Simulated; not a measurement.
# TmF3Rb, r2SCAN +U: a self-consistent calculation at fixed positions

Program: an electronic-structure code (development build), plane waves with its own PAW datasets. The cell is a known structure type with other elements put in, at an estimated volume. It was generated, and needn't be a real material.

## Input

Lengths are in Å, energies in eV and positions fractional. Keys for the starting density, mixing and convergence are left out.

```yaml
crystal:
  lattice:
    - [4.75803937, 0.0, 0.0]
    - [0.0, 4.75803937, 0.0]
    - [0.0, 0.0, 4.75803937]
  atoms:
    - { symbol: Tm, position: [0.0, 0.0, 0.0], spin: 1.0 }
    - { symbol: F, position: [0.5, 0.0, 0.0] }
    - { symbol: F, position: [0.0, 0.5, 0.0] }
    - { symbol: F, position: [0.0, 0.0, 0.5] }
    - { symbol: Rb, position: [0.5, 0.5, 0.5] }
kpoints:
  mp_grid: { grid: [4, 4, 4], shift: [0.0, 0.0, 0.0] }
magnetization:
  spin_polarized: true
scf:
  occupations: { method: fermi_dirac }
hamiltonian:
  pseudopotentials: { kind: paw }
  xc: r2scan
  hubbard:
    projectors: all-electron-ortho-atomic
    sites: [{ species: Tm, l: f, u_eff: 5.87 }]
basis:
  ecutwfc: 500
```

## Result

- Free energy: -18638.5640 eV per cell, -3727.7128 eV per atom (its zero depends on the PAW datasets)
- Energy extrapolated to zero smearing: -18638.5585 eV per cell
- Valence electrons: 53
- k-points at the start of the run: 36 (the crystal's symmetry wasn't imposed)
- Spin: collinear
- Total spin moment of the cell: about 1.0 μB

Electrons near each atom are the smooth valence density's integral over a sphere (radii in Å: Tm 1.40, F 0.96, Rb 1.40). The spheres may overlap, only waves up to 11 Å⁻¹ are summed, and the values aren't ionic charges. The spin moments are the program's own, from other spheres that don't overlap.

| Atom | Electrons | Spin moment, μB |
|---|---|---|
| Tm 1 | 20.98 | 1.01 |
| F 2 | 6.71 | 0.00 |
| F 3 | 6.71 | 0.00 |
| F 4 | 6.71 | 0.00 |
| Rb 5 | 7.38 | 0.00 |

Eigenvalues of the Hubbard occupation matrices (spin up; spin down):

- Tm 1 4f: 1.00 1.00 1.00 1.00 1.00 1.00 1.00; 0.00 0.99 0.99 0.99 1.00 1.00 1.00

Long-wave Fourier components of the smooth valence density, as its integral over the cell times exp(-iG·r), in electrons:

| h k l | d, Å | Re | Im |
|---|---|---|---|
| 0 0 1 | 4.758 | 19.5 | 0.00 |
| 0 1 0 | 4.758 | 19.5 | 0.00 |
| 1 0 0 | 4.758 | 19.5 | 0.00 |
| 0 1 1 | 3.364 | 15.8 | 0.00 |
| 0 1 -1 | 3.364 | 15.8 | 0.00 |
| 1 0 1 | 3.364 | 15.8 | 0.00 |
| 1 0 -1 | 3.364 | 15.8 | 0.00 |
| 1 1 0 | 3.364 | 15.8 | 0.00 |
| 1 -1 0 | 3.364 | 15.8 | 0.00 |
| 1 1 1 | 2.747 | -4.36 | 0.00 |
| 1 1 -1 | 2.747 | -4.35 | 0.00 |
| 1 -1 1 | 2.747 | -4.35 | 0.00 |
| 1 -1 -1 | 2.747 | -4.35 | 0.00 |
| 0 0 2 | 2.379 | 30.9 | 0.00 |

This state isn't known to be the ground state. An open f shell has many self-consistent states, and a run often ends in a higher one.
